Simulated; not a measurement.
# P2I6, PBE: a self-consistent calculation at fixed positions

Program: an electronic-structure code (development build), plane waves with its own PAW datasets. The cell is a known structure type with other elements put in, then strained and with its atoms displaced. It was generated, and needn't be a real material.

## Input

Lengths are in Å, energies in eV and positions fractional. Keys for the starting density, mixing and convergence are left out.

```yaml
crystal:
  lattice:
    - [3.557831, 6.167176, 0.002955]
    - [-3.569061, 6.173659, -0.002601]
    - [0.009252, -4.113409, 7.078618]
  atoms:
    - { symbol: P, position: [0.195583, 0.179415, 0.570668] }
    - { symbol: P, position: [0.779751, 0.816975, 0.358455] }
    - { symbol: I, position: [0.43439, 0.038432, 0.223102] }
    - { symbol: I, position: [0.775869, 0.450571, 0.239104] }
    - { symbol: I, position: [0.047649, 0.774543, 0.219109] }
    - { symbol: I, position: [0.557545, 0.949271, 0.711809] }
    - { symbol: I, position: [0.249186, 0.588672, 0.753669] }
    - { symbol: I, position: [0.956138, 0.286956, 0.72824] }
kpoints:
  mp_grid: { grid: [3, 3, 3], shift: [0.0, 0.0, 0.5] }
magnetization:
  spin_polarized: false
scf:
  occupations: { method: fermi_dirac }
  lower_state_search: "off"
hamiltonian:
  pseudopotentials: { kind: paw }
  xc: pbe
basis:
  ecutwfc: 420
```

## Result

- Free energy: -46587.7827 eV per cell, -5823.4728 eV per atom (its zero depends on the PAW datasets)
- Energy extrapolated to zero smearing: -46587.7825 eV per cell
- Valence electrons: 112
- k-points at the start of the run: 14
- Spin: not polarised

Electrons near each atom are the smooth valence density's integral over a sphere (radii in Å: P 1.39, I 1.40). The spheres may overlap, only waves up to 11 Å⁻¹ are summed, and the values aren't ionic charges.

| Atom | Electrons |
|---|---|
| P 1 | 4.66 |
| P 2 | 4.74 |
| I 3 | 15.22 |
| I 4 | 15.14 |
| I 5 | 15.09 |
| I 6 | 15.14 |
| I 7 | 15.04 |
| I 8 | 15.24 |

Long-wave Fourier components of the smooth valence density, as its integral over the cell times exp(-iG·r), in electrons:

| h k l | d, Å | Re | Im |
|---|---|---|---|
| 0 0 1 | 7.079 | -5.12 | -1.35 |
| 0 1 0 | 5.929 | 3.63 | 4.68 |
| 1 1 -1 | 5.925 | 6.69 | 3.13 |
| 1 0 0 | 5.924 | 5.31 | -1.14 |
| 0 1 -1 | 5.342 | -15.1 | 8.52 |
| 1 1 0 | 5.335 | -16.9 | -5.45 |
| 1 0 -1 | 5.330 | -13.4 | 0.07 |
| 1 0 1 | 4.026 | 12.2 | -3.72 |
| 1 1 -2 | 4.024 | 12.5 | -3.71 |
| 0 1 1 | 4.024 | 6.98 | -1.13 |
| 1 2 -1 | 3.566 | -19.3 | 8.43 |
| 1 -1 0 | 3.563 | -32.2 | -1.21 |
| 2 1 -1 | 3.560 | -29.7 | 9.85 |
| 0 0 2 | 3.539 | -64.2 | -17.0 |

This state isn't known to be the ground state.
